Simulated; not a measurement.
# NiSnF6, PBE +U: a self-consistent calculation at fixed positions

Program: an electronic-structure code (development build), plane waves with its own PAW datasets. The cell is a slab in vacuum. It was generated, and needn't be a real material.

## Input

Lengths are in Å, energies in eV and positions fractional. Keys for the starting density, mixing and convergence are left out.

```yaml
crystal:
  lattice:
    - [7.484171, 0.0, 0.0]
    - [-0.047789, -5.099679, 0.0]
    - [0.0, 0.0, 14.882133]
  atoms:
    - { symbol: Ni, position: [0.391312, 0.135568, 0.031571] }
    - { symbol: Sn, position: [0.920314, 0.072649, 0.027394] }
    - { symbol: F, position: [0.813568, 0.934135, 0.154362] }
    - { symbol: F, position: [0.04124, 0.367575, 0.08437] }
    - { symbol: F, position: [0.12981, 0.849277, 0.017843] }
    - { symbol: F, position: [0.529177, 0.668427, 0.078298] }
    - { symbol: F, position: [0.315807, 0.25613, 0.163629] }
    - { symbol: F, position: [0.738179, 0.301501, 0.003089] }
kpoints:
  mp_grid: { grid: [3, 4, 1], shift: [0.5, 0.0, 0.0] }
magnetization:
  spin_polarized: true
scf:
  occupations: { method: fermi_dirac, width: 0.0349 }
hamiltonian:
  pseudopotentials: { kind: paw }
  xc: pbe
  hubbard:
    projectors: all-electron-ortho-atomic
    sites: [{ species: Ni, l: d, u_eff: 5.56 }]
basis:
  ecutwfc: 420
```

## Result

- Free energy: -16704.5304 eV per cell, -2088.0663 eV per atom (its zero depends on the PAW datasets)
- Energy extrapolated to zero smearing: -16704.5252 eV per cell
- Valence electrons: 74
- k-points at the start of the run: 7
- Spin: collinear
- Total spin moment of the cell: about 2.0 μB

Electrons near each atom are the smooth valence density's integral over a sphere (radii in Å: Ni 1.38, Sn 1.40, F 0.96). The spheres may overlap, only waves up to 11 Å⁻¹ are summed, and the values aren't ionic charges. The spin moments are the program's own, from other spheres that don't overlap.

| Atom | Electrons | Spin moment, μB |
|---|---|---|
| Ni 1 | 16.42 | 1.63 |
| Sn 2 | 12.66 | -0.01 |
| F 3 | 6.55 | -0.01 |
| F 4 | 6.66 | 0.00 |
| F 5 | 6.65 | -0.01 |
| F 6 | 6.47 | 0.12 |
| F 7 | 6.49 | 0.25 |
| F 8 | 6.71 | -0.01 |

Eigenvalues of the Hubbard occupation matrices (spin up; spin down):

- Ni 1 3d: 1.00 1.00 1.00 1.00 1.00; 0.03 0.26 1.00 1.00 1.00

Long-wave Fourier components of the smooth valence density, as the integral over the cell of the density times exp(-iG·r), in electrons:

| h k l | d, Å | Re | Im |
|---|---|---|---|
| 0 0 1 | 14.882 | 63.9 | -25.7 |
| 1 0 0 | 7.484 | 1.56 | -3.31 |
| 0 0 2 | 7.441 | 41.5 | -36.6 |
| 1 0 1 | 6.686 | -0.38 | -2.55 |
| 1 0 -1 | 6.686 | 3.55 | -3.06 |
| 1 0 2 | 5.277 | -1.59 | -1.56 |
| 1 0 -2 | 5.277 | 4.50 | -2.23 |
| 0 1 0 | 5.100 | 19.7 | -20.3 |
| 0 0 3 | 4.961 | 22.4 | -31.4 |
| 0 1 1 | 4.824 | 11.8 | -22.9 |
| 0 1 -1 | 4.824 | 23.3 | -12.8 |
| 1 -1 0 | 4.233 | 9.68 | -3.00 |
| 0 1 2 | 4.207 | 5.67 | -19.2 |
| 0 1 -2 | 4.207 | 20.9 | -6.18 |

This state isn't known to be the ground state.
